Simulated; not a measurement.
# O8YCu4Ba2, PBE: a self-consistent calculation at fixed positions

Program: an electronic-structure code (development build), plane waves with its own PAW datasets. The cell is strained, with displaced atoms. It was generated, and needn't be a real material.

## Input

Lengths are in Å, energies in eV and positions fractional. Keys for the starting density, mixing and convergence are left out.

```yaml
crystal:
  lattice:
    - [-3.912467, -0.001937, 0.001526]
    - [-0.001952, -3.939085, 0.00321]
    - [-0.00443, 1.958258, 13.829709]
  atoms:
    - { symbol: O, position: [0.978252, 0.140975, 0.292073] }
    - { symbol: O, position: [0.016267, 0.861774, 0.712539] }
    - { symbol: O, position: [0.986237, 0.726605, 0.438269] }
    - { symbol: O, position: [0.999604, 0.297796, 0.564758] }
    - { symbol: "Y", position: [0.489809, 0.503412, 0.997991] }
    - { symbol: Cu, position: [0.000917, 0.058566, 0.124512] }
    - { symbol: Cu, position: [0.01121, 0.932284, 0.873684] }
    - { symbol: O, position: [0.512954, 0.068064, 0.102455] }
    - { symbol: O, position: [0.479793, 0.95162, 0.892738] }
    - { symbol: Ba, position: [0.492802, 0.622827, 0.269988] }
    - { symbol: Ba, position: [0.499263, 0.378136, 0.73186] }
    - { symbol: O, position: [0.996627, 0.559458, 0.107756] }
    - { symbol: O, position: [0.991901, 0.447985, 0.895452] }
    - { symbol: Cu, position: [0.012266, 0.209623, 0.428954] }
    - { symbol: Cu, position: [0.987966, 0.774023, 0.577225] }
kpoints:
  mp_grid: { grid: [5, 5, 2], shift: [0.0, 0.0, 0.0] }
magnetization:
  spin_polarized: false
scf:
  occupations: { method: fermi_dirac }
  lower_state_search: "off"
hamiltonian:
  pseudopotentials: { kind: paw }
  xc: pbe
basis:
  ecutwfc: 420
```

## Result

- Free energy: -46792.9130 eV per cell, -3119.5275 eV per atom (its zero depends on the PAW datasets)
- Energy extrapolated to zero smearing: -46792.8442 eV per cell
- Valence electrons: 155
- k-points at the start of the run: 26
- Spin: not polarised

Electrons near each atom are the smooth valence density's integral over a sphere (radii in Å: O 0.95, Y 1.40, Cu 1.40, Ba 1.40). The spheres may overlap, only waves up to 11 Å⁻¹ are summed, and the values aren't ionic charges.

| Atom | Electrons |
|---|---|
| O 1 | 5.59 |
| O 2 | 5.61 |
| O 3 | 5.60 |
| O 4 | 5.63 |
| Y 5 | 8.84 |
| Cu 6 | 18.95 |
| Cu 7 | 19.04 |
| O 8 | 5.65 |
| O 9 | 5.67 |
| Ba 10 | 7.37 |
| Ba 11 | 7.38 |
| O 12 | 5.65 |
| O 13 | 5.66 |
| Cu 14 | 19.14 |
| Cu 15 | 19.17 |

Long-wave Fourier components of the smooth valence density, as its integral over the cell times exp(-iG·r), in electrons:

| h k l | d, Å | Re | Im |
|---|---|---|---|
| 0 0 1 | 13.831 | 6.05 | 1.13 |
| 0 0 2 | 6.916 | 18.4 | -0.24 |
| 0 0 3 | 4.610 | -22.9 | -0.12 |
| 1 0 0 | 3.913 | 67.1 | -1.16 |
| 0 1 0 | 3.901 | 25.9 | 1.10 |
| 0 1 -1 | 3.899 | 29.1 | 1.00 |
| 1 0 1 | 3.765 | -21.6 | -1.05 |
| 1 0 -1 | 3.764 | -24.3 | -2.06 |
| 0 1 1 | 3.624 | -10.0 | -0.57 |
| 0 1 -2 | 3.620 | -10.8 | -2.31 |
| 0 0 4 | 3.458 | -37.5 | -0.36 |
| 1 0 2 | 3.406 | 21.0 | -1.01 |
| 1 0 -2 | 3.404 | 15.3 | 0.98 |
| 0 1 2 | 3.211 | 4.01 | 0.62 |

This state isn't known to be the ground state.
